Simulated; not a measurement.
# Ru4Er4Ge4, r2SCAN: a self-consistent calculation at fixed positions

Program: an electronic-structure code (development build), plane waves with its own PAW datasets. The cell matches entry 1532096 of the Crystallography Open Database, at 1.010 times its volume per atom.

## Input

Lengths are in Å, energies in eV and positions fractional. Keys for the starting density, mixing and convergence are left out.

```yaml
crystal:
  lattice:
    - [6.971566, 0.0, 0.0]
    - [0.0, 4.345767, 0.0]
    - [0.0, 0.0, 7.290915]
  atoms:
    - { symbol: Ru, position: [0.34547, 0.25, 0.43771] }
    - { symbol: Ru, position: [0.15453, 0.75, 0.93771] }
    - { symbol: Ru, position: [0.84547, 0.25, 0.06229] }
    - { symbol: Ru, position: [0.65453, 0.75, 0.56229] }
    - { symbol: Er, position: [0.00745, 0.25, 0.6919] }
    - { symbol: Er, position: [0.49255, 0.75, 0.1919] }
    - { symbol: Er, position: [0.50745, 0.25, 0.8081] }
    - { symbol: Er, position: [0.99255, 0.75, 0.3081] }
    - { symbol: Ge, position: [0.20722, 0.25, 0.10653] }
    - { symbol: Ge, position: [0.29278, 0.75, 0.60653] }
    - { symbol: Ge, position: [0.70722, 0.25, 0.39347] }
    - { symbol: Ge, position: [0.79278, 0.75, 0.89347] }
kpoints:
  mp_grid: { grid: [3, 4, 3], shift: [0.5, 0.5, 0.5] }
magnetization:
  spin_polarized: false
scf:
  occupations: { method: fermi_dirac }
  lower_state_search: standard
hamiltonian:
  pseudopotentials: { kind: paw }
  xc: r2scan
basis:
  ecutwfc: 500
```

## Result

- Free energy: -89169.0889 eV per cell, -7430.7574 eV per atom (its zero depends on the PAW datasets)
- Energy extrapolated to zero smearing: -89168.2998 eV per cell
- Valence electrons: 208
- k-points at the start of the run: 8
- Spin: not polarised

Electrons near each atom are the smooth valence density's integral over a sphere (radii in Å: Ru 1.40, Er 1.40, Ge 1.40). The spheres may overlap, only waves up to 11 Å⁻¹ are summed, and the values aren't ionic charges.

| Atom | Electrons |
|---|---|
| Ru 1 | 15.32 |
| Ru 2 | 15.32 |
| Ru 3 | 15.32 |
| Ru 4 | 15.32 |
| Er 5 | 20.08 |
| Er 6 | 20.08 |
| Er 7 | 20.08 |
| Er 8 | 20.08 |
| Ge 9 | 13.32 |
| Ge 10 | 13.32 |
| Ge 11 | 13.32 |
| Ge 12 | 13.32 |

Long-wave Fourier components of the smooth valence density, as its integral over the cell times exp(-iG·r), in electrons:

| h k l | d, Å | Re | Im |
|---|---|---|---|
| 1 0 1 | 5.039 | 11.4 | 0.00 |
| 1 0 -1 | 5.039 | 11.4 | 0.00 |
| 0 1 1 | 3.733 | 17.0 | 0.00 |
| 0 1 -1 | 3.733 | -17.0 | 0.00 |
| 0 0 2 | 3.646 | -6.52 | 0.00 |
| 2 0 0 | 3.486 | 11.0 | 0.00 |
| 1 1 1 | 3.291 | 2.30 | 0.00 |
| 1 1 -1 | 3.291 | 2.30 | 0.00 |
| 1 -1 1 | 3.291 | -2.30 | 0.00 |
| 1 -1 -1 | 3.291 | -2.30 | 0.00 |
| 1 0 2 | 3.231 | -15.7 | 0.00 |
| 1 0 -2 | 3.231 | 15.7 | 0.00 |
| 2 0 1 | 3.145 | 6.93 | 0.00 |
| 2 0 -1 | 3.145 | -6.93 | 0.00 |

This state isn't known to be the ground state.
